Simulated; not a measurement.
# Al2O2Cl2Ca2H2I2, revPBE: a self-consistent calculation at fixed positions

Program: an electronic-structure code (development build), plane waves with its own PAW datasets. The cell is a stack of two films. It was generated, and needn't be a real material.

## Input

Lengths are in Å, energies in eV and positions fractional. Keys for the starting density, mixing and convergence are left out.

```yaml
crystal:
  lattice:
    - [3.659715, 0.00795, -0.087093]
    - [0.025569, 12.412304, -0.061712]
    - [-0.135028, -0.02975, 6.024173]
  atoms:
    - { symbol: Al, position: [0.691546, 0.562315, 0.198115] }
    - { symbol: Al, position: [0.177114, 0.002587, 0.161711] }
    - { symbol: O, position: [0.215193, 0.502186, 0.172508] }
    - { symbol: O, position: [0.676685, 0.063799, 0.192526] }
    - { symbol: Cl, position: [0.171906, 0.672518, 0.284005] }
    - { symbol: Cl, position: [0.724666, 0.898705, 0.05525] }
    - { symbol: Ca, position: [0.563297, 0.416857, 0.775286] }
    - { symbol: Ca, position: [0.090277, 0.097193, 0.493116] }
    - { symbol: H, position: [0.094357, 0.261018, 0.79799] }
    - { symbol: H, position: [0.599853, 0.256669, 0.501545] }
    - { symbol: I, position: [0.572935, 0.923663, 0.774044] }
    - { symbol: I, position: [0.104814, 0.581467, 0.511542] }
kpoints:
  mp_grid: { grid: [5, 2, 3], shift: [0.5, 0.0, 0.0] }
magnetization:
  spin_polarized: false
scf:
  occupations: { method: gaussian, width: 0.108 }
  lower_state_search: "off"
hamiltonian:
  pseudopotentials: { kind: paw }
  xc: revpbe
basis:
  ecutwfc: 420
```

## Result

- Free energy: -23070.5087 eV per cell, -1922.5424 eV per atom (its zero depends on the PAW datasets)
- Energy extrapolated to zero smearing: -23070.5026 eV per cell
- Valence electrons: 88
- k-points at the start of the run: 16
- Spin: not polarised

Electrons near each atom are the smooth valence density's integral over a sphere (radii in Å: Al 1.40, O 0.95, Cl 1.28, Ca 1.40, H 0.66, I 1.40). The spheres may overlap, only waves up to 11 Å⁻¹ are summed, and the values aren't ionic charges.

| Atom | Electrons |
|---|---|
| Al 1 | 2.82 |
| Al 2 | 2.71 |
| O 3 | 5.71 |
| O 4 | 5.68 |
| Cl 5 | 7.24 |
| Cl 6 | 7.36 |
| Ca 7 | 8.34 |
| Ca 8 | 8.54 |
| H 9 | 0.57 |
| H 10 | 0.59 |
| I 11 | 16.05 |
| I 12 | 16.18 |

Long-wave Fourier components of the smooth valence density, as its integral over the cell times exp(-iG·r), in electrons:

| h k l | d, Å | Re | Im |
|---|---|---|---|
| 0 1 0 | 12.412 | 1.67 | 11.9 |
| 0 2 0 | 6.206 | 32.3 | -5.91 |
| 0 0 1 | 6.019 | -9.54 | 2.72 |
| 0 1 -1 | 5.437 | 8.62 | -5.21 |
| 0 1 1 | 5.395 | 13.0 | 5.63 |
| 0 2 -1 | 4.342 | 22.9 | 21.3 |
| 0 2 1 | 4.300 | -23.0 | 25.8 |
| 0 3 0 | 4.137 | 0.39 | 13.9 |
| 1 0 0 | 3.657 | -1.35 | -2.92 |
| 1 1 0 | 3.511 | -8.81 | 19.8 |
| 1 -1 0 | 3.504 | -14.1 | 16.4 |
| 0 3 -1 | 3.425 | 7.91 | -3.04 |
| 0 3 1 | 3.394 | -10.7 | -2.32 |
| 1 0 -1 | 3.191 | -7.73 | 27.8 |

This state isn't known to be the ground state.
